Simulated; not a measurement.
# Rh3Be, a composed functional: a self-consistent calculation at fixed positions

Program: an electronic-structure code (development build), plane waves with its own PAW datasets. The cell is a known structure type with other elements put in, then strained and with its atoms displaced. It was generated, and needn't be a real material.

## Input

Lengths are in Å, energies in eV and positions fractional. Keys for the starting density, mixing and convergence are left out.

```yaml
crystal:
  lattice:
    - [3.69841, 0.022695, 0.023514]
    - [0.022695, 3.826543, 0.034248]
    - [0.023514, 0.034248, 3.577981]
  atoms:
    - { symbol: Rh, position: [0.979076, 0.531436, 0.453294], spin: 1.0 }
    - { symbol: Rh, position: [0.464646, 0.016303, 0.537068], spin: -1.0 }
    - { symbol: Rh, position: [0.539014, 0.53113, 0.043904], spin: 1.0 }
    - { symbol: Be, position: [0.986723, 0.996545, 0.015204] }
kpoints:
  mp_grid: { grid: [5, 5, 5], shift: [0, 0, 0] }
magnetization:
  spin_polarized: true
scf:
  occupations: { method: fermi_dirac }
hamiltonian:
  pseudopotentials: { kind: paw }
  xc: { preset: r2scan0, exx: 0.159 }
basis:
  ecutwfc: 500
```

## Result

- Free energy: -19335.5702 eV per cell, -4833.8926 eV per atom (its zero depends on the PAW datasets)
- Energy extrapolated to zero smearing: -19335.5474 eV per cell
- Valence electrons: 53
- k-points at the start of the run: 63
- Spin: collinear
- Total spin moment of the cell: about 0.4 μB

Electrons near each atom are the smooth valence density's integral over a sphere (radii in Å: Rh 1.40, Be 1.31). The spheres may overlap, only waves up to 11 Å⁻¹ are summed, and the values aren't ionic charges. The spin moments are the program's own, from other spheres that don't overlap.

| Atom | Electrons | Spin moment, μB |
|---|---|---|
| Rh 1 | 16.74 | 0.10 |
| Rh 2 | 16.51 | 0.14 |
| Rh 3 | 16.76 | 0.11 |
| Be 4 | 2.01 | -0.01 |

Long-wave Fourier components of the smooth valence density, as its integral over the cell times exp(-iG·r), in electrons:

| h k l | d, Å | Re | Im |
|---|---|---|---|
| 0 1 0 | 3.826 | -11.2 | 3.69 |
| 1 0 0 | 3.698 | -11.0 | 1.97 |
| 0 0 1 | 3.577 | -11.0 | -4.11 |
| 1 1 0 | 2.675 | -10.1 | -4.60 |
| 1 -1 0 | 2.643 | -8.19 | -6.61 |
| 0 1 1 | 2.637 | -7.64 | 8.37 |
| 0 1 -1 | 2.589 | -10.0 | -6.34 |
| 1 0 1 | 2.588 | -6.97 | 0.69 |
| 1 0 -1 | 2.555 | -9.70 | 5.32 |
| 1 1 1 | 2.165 | 20.4 | -4.06 |
| 1 -1 -1 | 2.130 | 20.6 | 5.74 |
| 1 -1 1 | 2.122 | 20.1 | 2.57 |
| 1 1 -1 | 2.120 | 20.7 | -1.22 |
| 0 2 0 | 1.913 | 17.4 | -5.96 |

This state isn't known to be the ground state.
